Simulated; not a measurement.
# YTe, PBE: a self-consistent calculation at fixed positions

Program: an electronic-structure code (development build), plane waves with its own PAW datasets. The cell matches entry 1539910 of the Crystallography Open Database, at 1.016 times its volume per atom.

## Input

Lengths are in Å, energies in eV and positions fractional. Keys for the starting density, mixing and convergence are left out.

```yaml
crystal:
  lattice:
    - [0.0, 3.056473, 3.056473]
    - [3.056473, 0.0, 3.056473]
    - [3.056473, 3.056473, 0.0]
  atoms:
    - { symbol: "Y", position: [0.0, 0.0, 0.0] }
    - { symbol: Te, position: [0.5, 0.5, 0.5] }
kpoints:
  mp_grid: { grid: [5, 5, 5], shift: [0.0, 0.0, 0.0] }
magnetization:
  spin_polarized: false
scf:
  occupations: { method: fermi_dirac }
  lower_state_search: "off"
hamiltonian:
  pseudopotentials: { kind: paw }
  xc: pbe
basis:
  ecutwfc: 420
```

## Result

- Free energy: -10831.2976 eV per cell, -5415.6488 eV per atom (its zero depends on the PAW datasets)
- Energy extrapolated to zero smearing: -10831.2761 eV per cell
- Valence electrons: 27
- k-points at the start of the run: 10
- Spin: not polarised

Electrons near each atom are the smooth valence density's integral over a sphere (radii in Å: Y 1.40, Te 1.40). The spheres may overlap, only waves up to 11 Å⁻¹ are summed, and the values aren't ionic charges.

| Atom | Electrons |
|---|---|
| Y 1 | 8.90 |
| Te 2 | 14.31 |

Long-wave Fourier components of the smooth valence density, as its integral over the cell times exp(-iG·r), in electrons:

| h k l | d, Å | Re | Im |
|---|---|---|---|
| 0 1 0 | 3.529 | -4.53 | 0.00 |
| 1 0 0 | 3.529 | -4.53 | 0.00 |
| 0 0 1 | 3.529 | -4.53 | 0.00 |
| 1 1 1 | 3.529 | -4.53 | 0.00 |
| 0 1 1 | 3.057 | 14.9 | 0.00 |
| 1 0 1 | 3.057 | 14.9 | 0.00 |
| 1 1 0 | 3.057 | 14.9 | 0.00 |
| 1 -1 0 | 2.161 | 9.90 | 0.00 |
| 0 1 -1 | 2.161 | 9.90 | 0.00 |
| 1 0 -1 | 2.161 | 9.90 | 0.00 |
| 1 2 1 | 2.161 | 9.90 | 0.00 |
| 2 1 1 | 2.161 | 9.90 | 0.00 |
| 1 1 2 | 2.161 | 9.90 | 0.00 |
| 0 2 1 | 1.843 | -2.90 | 0.00 |

This state isn't known to be the ground state.
